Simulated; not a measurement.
# LuBi2O4Br, HSE06: a self-consistent calculation at fixed positions

Program: an electronic-structure code (development build), plane waves with its own PAW datasets. The cell matches entry 1526531 of the Crystallography Open Database, at 1.046 times its volume per atom.

## Input

Lengths are in Å, energies in eV and positions fractional. Keys for the starting density, mixing and convergence are left out.

```yaml
crystal:
  lattice:
    - [3.898641, 0.0, 0.0]
    - [0.0, 3.898641, 0.0]
    - [0.0, 0.0, 9.257344]
  atoms:
    - { symbol: Lu, position: [0.0, 0.0, 0.0] }
    - { symbol: Bi, position: [0.5, 0.5, 0.7293] }
    - { symbol: Bi, position: [0.5, 0.5, 0.2707] }
    - { symbol: O, position: [0.5, 0.0, 0.854] }
    - { symbol: O, position: [0.0, 0.5, 0.854] }
    - { symbol: O, position: [0.5, 0.0, 0.146] }
    - { symbol: O, position: [0.0, 0.5, 0.146] }
    - { symbol: Br, position: [0.0, 0.0, 0.5] }
kpoints:
  mp_grid: { grid: [3, 3, 1], shift: [0, 0, 0] }
magnetization:
  spin_polarized: false
scf:
  occupations: { method: fermi_dirac }
hamiltonian:
  pseudopotentials: { kind: paw }
  xc: hse06
basis:
  ecutwfc: 420
```

## Result

The hybrid ran on the mesh above. Its free energy and density were then corrected to a 5×5×2 mesh, by adding the change that a PBE run showed between the two meshes.

- Free energy: -44592.2105 eV per cell, -5574.0263 eV per atom (its zero depends on the PAW datasets)
- Valence electrons: 86
- k-points at the start of the run: 3
- Spin: not polarised

Electrons near each atom are the smooth valence density's integral over a sphere (radii in Å: Lu 1.40, Bi 1.40, O 0.95, Br 1.40). The spheres may overlap, only waves up to 11 Å⁻¹ are summed, and the values aren't ionic charges.

| Atom | Electrons |
|---|---|
| Lu 1 | 22.82 |
| Bi 2 | 12.64 |
| Bi 3 | 12.64 |
| O 4 | 5.71 |
| O 5 | 5.71 |
| O 6 | 5.71 |
| O 7 | 5.71 |
| Br 8 | 6.09 |

Long-wave Fourier components of the smooth valence density, as its integral over the cell times exp(-iG·r), in electrons:

| h k l | d, Å | Re | Im |
|---|---|---|---|
| 0 0 1 | 9.257 | 28.0 | 0.00 |
| 0 0 2 | 4.629 | -1.11 | 0.00 |
| 0 1 0 | 3.899 | 4.20 | 0.00 |
| 1 0 0 | 3.899 | 4.20 | 0.00 |
| 0 1 1 | 3.593 | 17.5 | 0.00 |
| 0 1 -1 | 3.593 | 17.5 | 0.00 |
| 1 0 1 | 3.593 | 17.5 | 0.00 |
| 1 0 -1 | 3.593 | 17.5 | 0.00 |
| 0 0 3 | 3.086 | 3.46 | 0.00 |
| 0 1 2 | 2.982 | 35.0 | 0.00 |
| 0 1 -2 | 2.982 | 35.0 | 0.00 |
| 1 0 2 | 2.982 | 35.0 | 0.00 |
| 1 0 -2 | 2.982 | 35.0 | 0.00 |
| 1 1 0 | 2.757 | 15.8 | 0.00 |

This state isn't known to be the ground state.
